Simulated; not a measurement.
# La3Al3O9, r2SCAN: a self-consistent calculation at fixed positions

Program: an electronic-structure code (development build), plane waves with its own PAW datasets. The cell is a slab in vacuum. It was generated, and needn't be a real material.

## Input

Lengths are in Å, energies in eV and positions fractional. Keys for the starting density, mixing and convergence are left out.

```yaml
crystal:
  lattice:
    - [3.803576, 0.0, 0.0]
    - [0.04906, 3.877245, 0.0]
    - [0.0, 0.0, 21.223403]
  atoms:
    - { symbol: La, position: [0.042065, 0.989099, 0.148543] }
    - { symbol: La, position: [0.111737, 0.040213, 0.312518] }
    - { symbol: La, position: [0.115116, 0.005636, 0.50295] }
    - { symbol: Al, position: [0.494283, 0.492238, 0.042343] }
    - { symbol: Al, position: [0.608023, 0.482764, 0.222775] }
    - { symbol: Al, position: [0.581897, 0.573379, 0.412785] }
    - { symbol: O, position: [0.552724, 0.544735, 0.136395] }
    - { symbol: O, position: [0.542865, 0.520891, 0.326002] }
    - { symbol: O, position: [0.570032, 0.54936, 0.497717] }
    - { symbol: O, position: [0.055362, 0.52733, 0.0355] }
    - { symbol: O, position: [0.008587, 0.490269, 0.221051] }
    - { symbol: O, position: [0.117848, 0.485114, 0.400767] }
    - { symbol: O, position: [0.543613, 0.041119, 0.045266] }
    - { symbol: O, position: [0.5777, 0.026624, 0.223443] }
    - { symbol: O, position: [0.601516, 0.111828, 0.402966] }
kpoints:
  mp_grid: { grid: [5, 5, 1], shift: [0.0, 0.5, 0.0] }
magnetization:
  spin_polarized: false
scf:
  occupations: { method: fermi_dirac, width: 0.0805 }
  lower_state_search: "off"
hamiltonian:
  pseudopotentials: { kind: paw }
  xc: r2scan
basis:
  ecutwfc: 500
```

## Result

- Free energy: -25552.0713 eV per cell, -1703.4714 eV per atom (its zero depends on the PAW datasets)
- Energy extrapolated to zero smearing: -25552.0393 eV per cell
- Valence electrons: 96
- k-points at the start of the run: 13
- Spin: not polarised

Electrons near each atom are the smooth valence density's integral over a sphere (radii in Å: La 1.40, Al 1.40, O 0.95). The spheres may overlap, only waves up to 11 Å⁻¹ are summed, and the values aren't ionic charges.

| Atom | Electrons |
|---|---|
| La 1 | 8.20 |
| La 2 | 8.14 |
| La 3 | 8.09 |
| Al 4 | 3.59 |
| Al 5 | 4.87 |
| Al 6 | 4.17 |
| O 7 | 5.81 |
| O 8 | 5.77 |
| O 9 | 5.73 |
| O 10 | 5.70 |
| O 11 | 5.98 |
| O 12 | 5.78 |
| O 13 | 5.67 |
| O 14 | 5.88 |
| O 15 | 5.77 |

Long-wave Fourier components of the smooth valence density, as its integral over the cell times exp(-iG·r), in electrons:

| h k l | d, Å | Re | Im |
|---|---|---|---|
| 0 0 1 | 21.223 | -8.43 | -55.0 |
| 0 0 2 | 10.612 | 5.84 | -2.05 |
| 0 0 3 | 7.074 | -7.37 | -12.8 |
| 0 0 4 | 5.306 | 6.39 | -1.44 |
| 0 0 5 | 4.245 | 0.65 | -2.38 |
| 0 1 0 | 3.877 | -2.34 | -2.74 |
| 0 1 1 | 3.814 | -2.41 | 3.14 |
| 0 1 -1 | 3.814 | 3.04 | 0.95 |
| 1 0 0 | 3.803 | -2.91 | -1.07 |
| 1 0 1 | 3.744 | 2.37 | 3.51 |
| 1 0 -1 | 3.744 | 0.81 | 1.00 |
| 0 1 2 | 3.642 | 2.58 | -1.09 |
| 0 1 -2 | 3.642 | -6.42 | 3.74 |
| 1 0 2 | 3.580 | 0.01 | -3.84 |

This state isn't known to be the ground state.
